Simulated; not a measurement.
# As2Fe2S6, r2SCAN: a self-consistent calculation at fixed positions

Program: an electronic-structure code (development build), plane waves with its own PAW datasets. The cell is disordered. It was generated, and needn't be a real material.

## Input

Lengths are in Å, energies in eV and positions fractional. Keys for the starting density, mixing and convergence are left out.

```yaml
crystal:
  lattice:
    - [5.707744, 0.217713, 0.238574]
    - [0.455973, 6.597691, -0.81536]
    - [-0.34566, -0.540831, 6.24102]
  atoms:
    - { symbol: As, position: [0.764181, 0.166748, 0.541423] }
    - { symbol: As, position: [0.52348, 0.593369, 0.628277] }
    - { symbol: Fe, position: [0.766136, 0.731256, 0.255483] }
    - { symbol: Fe, position: [0.991594, 0.266968, 0.142368] }
    - { symbol: S, position: [0.750903, 0.930244, 0.873573] }
    - { symbol: S, position: [0.346536, 0.173938, 0.789179] }
    - { symbol: S, position: [0.223344, 0.848317, 0.960345] }
    - { symbol: S, position: [0.201601, 0.923899, 0.410486] }
    - { symbol: S, position: [0.000412, 0.500037, 0.788905] }
    - { symbol: S, position: [0.486175, 0.322467, 0.214083] }
kpoints:
  mp_grid: { grid: [3, 3, 3], shift: [0.0, 0.0, 0.5] }
magnetization:
  spin_polarized: false
scf:
  occupations: { method: gaussian, width: 0.1537 }
  lower_state_search: "off"
hamiltonian:
  pseudopotentials: { kind: paw }
  xc: r2scan
basis:
  ecutwfc: 500
```

## Result

- Free energy: -24121.1691 eV per cell, -2412.1169 eV per atom (its zero depends on the PAW datasets)
- Energy extrapolated to zero smearing: -24121.1078 eV per cell
- Valence electrons: 98
- k-points at the start of the run: 14
- Spin: not polarised

Electrons near each atom are the smooth valence density's integral over a sphere (radii in Å: As 1.40, Fe 1.40, S 1.32). The spheres may overlap, only waves up to 11 Å⁻¹ are summed, and the values aren't ionic charges.

| Atom | Electrons |
|---|---|
| As 1 | 13.53 |
| As 2 | 13.49 |
| Fe 3 | 14.73 |
| Fe 4 | 14.79 |
| S 5 | 4.97 |
| S 6 | 4.92 |
| S 7 | 4.92 |
| S 8 | 4.93 |
| S 9 | 4.93 |
| S 10 | 4.98 |

Long-wave Fourier components of the smooth valence density, as its integral over the cell times exp(-iG·r), in electrons:

| h k l | d, Å | Re | Im |
|---|---|---|---|
| 0 1 0 | 6.481 | -0.82 | -4.66 |
| 0 0 1 | 6.133 | -6.06 | -6.01 |
| 1 0 0 | 5.688 | 3.47 | 21.2 |
| 0 1 -1 | 5.012 | 1.71 | 0.04 |
| 1 1 0 | 4.503 | 4.11 | -13.2 |
| 1 0 1 | 4.180 | 22.6 | -25.9 |
| 1 0 -1 | 4.161 | 6.15 | 3.45 |
| 1 -1 0 | 4.078 | 9.87 | 12.1 |
| 0 1 1 | 4.050 | 0.73 | -4.36 |
| 1 1 -1 | 3.905 | -11.0 | -15.8 |
| 1 -1 1 | 3.631 | -2.21 | -8.62 |
| 1 1 1 | 3.406 | -22.0 | 8.70 |
| 0 2 0 | 3.241 | -22.1 | -11.6 |
| 1 -1 -1 | 3.202 | 0.37 | 7.33 |

This state isn't known to be the ground state.
